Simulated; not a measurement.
# Se8La4Cu4, PBE: a self-consistent calculation at fixed positions

Program: an electronic-structure code (development build), plane waves with its own PAW datasets. The cell is strained, with displaced atoms. It was generated, and needn't be a real material.

## Input

Lengths are in Å, energies in eV and positions fractional. Keys for the starting density, mixing and convergence are left out.

```yaml
crystal:
  lattice:
    - [6.745669, -0.109778, 0.048975]
    - [-0.122143, 7.496223, 0.020058]
    - [-0.888687, 0.034193, 6.946287]
  atoms:
    - { symbol: Se, position: [0.592344, 0.272476, 0.02162] }
    - { symbol: Se, position: [0.420485, 0.773932, 0.4965] }
    - { symbol: Se, position: [0.415165, 0.717001, 0.0429] }
    - { symbol: Se, position: [0.588374, 0.236564, 0.500565] }
    - { symbol: La, position: [0.305963, 0.048621, 0.188308] }
    - { symbol: La, position: [0.680546, 0.554677, 0.288709] }
    - { symbol: La, position: [0.686275, 0.953389, 0.78634] }
    - { symbol: La, position: [0.299115, 0.43681, 0.711904] }
    - { symbol: Se, position: [0.072751, 0.414316, 0.282925] }
    - { symbol: Se, position: [0.895219, 0.888178, 0.225063] }
    - { symbol: Se, position: [0.9045, 0.624021, 0.728373] }
    - { symbol: Se, position: [0.115987, 0.109875, 0.793513] }
    - { symbol: Cu, position: [0.069704, 0.6682, 0.056594] }
    - { symbol: Cu, position: [0.943178, 0.157169, 0.441387] }
    - { symbol: Cu, position: [0.939341, 0.348971, 0.943528] }
    - { symbol: Cu, position: [0.077317, 0.847673, 0.533856] }
kpoints:
  mp_grid: { grid: [3, 3, 3], shift: [0.5, 0.5, 0.5] }
magnetization:
  spin_polarized: false
scf:
  occupations: { method: fermi_dirac }
  lower_state_search: "off"
hamiltonian:
  pseudopotentials: { kind: paw }
  xc: pbe
basis:
  ecutwfc: 420
```

## Result

- Free energy: -95273.3744 eV per cell, -5954.5859 eV per atom (its zero depends on the PAW datasets)
- Energy extrapolated to zero smearing: -95273.3738 eV per cell
- Valence electrons: 248
- k-points at the start of the run: 14
- Spin: not polarised

Electrons near each atom are the smooth valence density's integral over a sphere (radii in Å: Se 1.40, La 1.40, Cu 1.40). The spheres may overlap, only waves up to 11 Å⁻¹ are summed, and the values aren't ionic charges.

| Atom | Electrons |
|---|---|
| Se 1 | 15.24 |
| Se 2 | 15.23 |
| Se 3 | 15.32 |
| Se 4 | 15.19 |
| La 5 | 8.24 |
| La 6 | 8.37 |
| La 7 | 8.19 |
| La 8 | 8.22 |
| Se 9 | 15.21 |
| Se 10 | 15.22 |
| Se 11 | 15.19 |
| Se 12 | 15.20 |
| Cu 13 | 18.72 |
| Cu 14 | 18.54 |
| Cu 15 | 18.58 |
| Cu 16 | 18.60 |

Long-wave Fourier components of the smooth valence density, as the integral over the cell of the density times exp(-iG·r), in electrons:

| h k l | d, Å | Re | Im |
|---|---|---|---|
| 0 1 0 | 7.493 | -0.89 | 2.87 |
| 0 0 1 | 6.952 | 1.04 | -8.71 |
| 1 0 0 | 6.695 | 50.1 | -1.26 |
| 1 0 -1 | 5.139 | -1.20 | -1.79 |
| 0 1 1 | 5.111 | -21.9 | 0.39 |
| 0 1 -1 | 5.082 | -33.6 | -2.32 |
| 1 -1 0 | 5.073 | -23.1 | -3.37 |
| 1 1 0 | 4.916 | 21.7 | -1.38 |
| 1 0 1 | 4.558 | 2.53 | 0.65 |
| 1 -1 -1 | 4.296 | -26.8 | -5.53 |
| 1 1 -1 | 4.183 | -26.6 | 9.28 |
| 1 -1 1 | 3.925 | -11.4 | 3.23 |
| 1 1 1 | 3.864 | -15.4 | -7.19 |
| 0 2 0 | 3.747 | -44.7 | 0.74 |

This state isn't known to be the ground state.
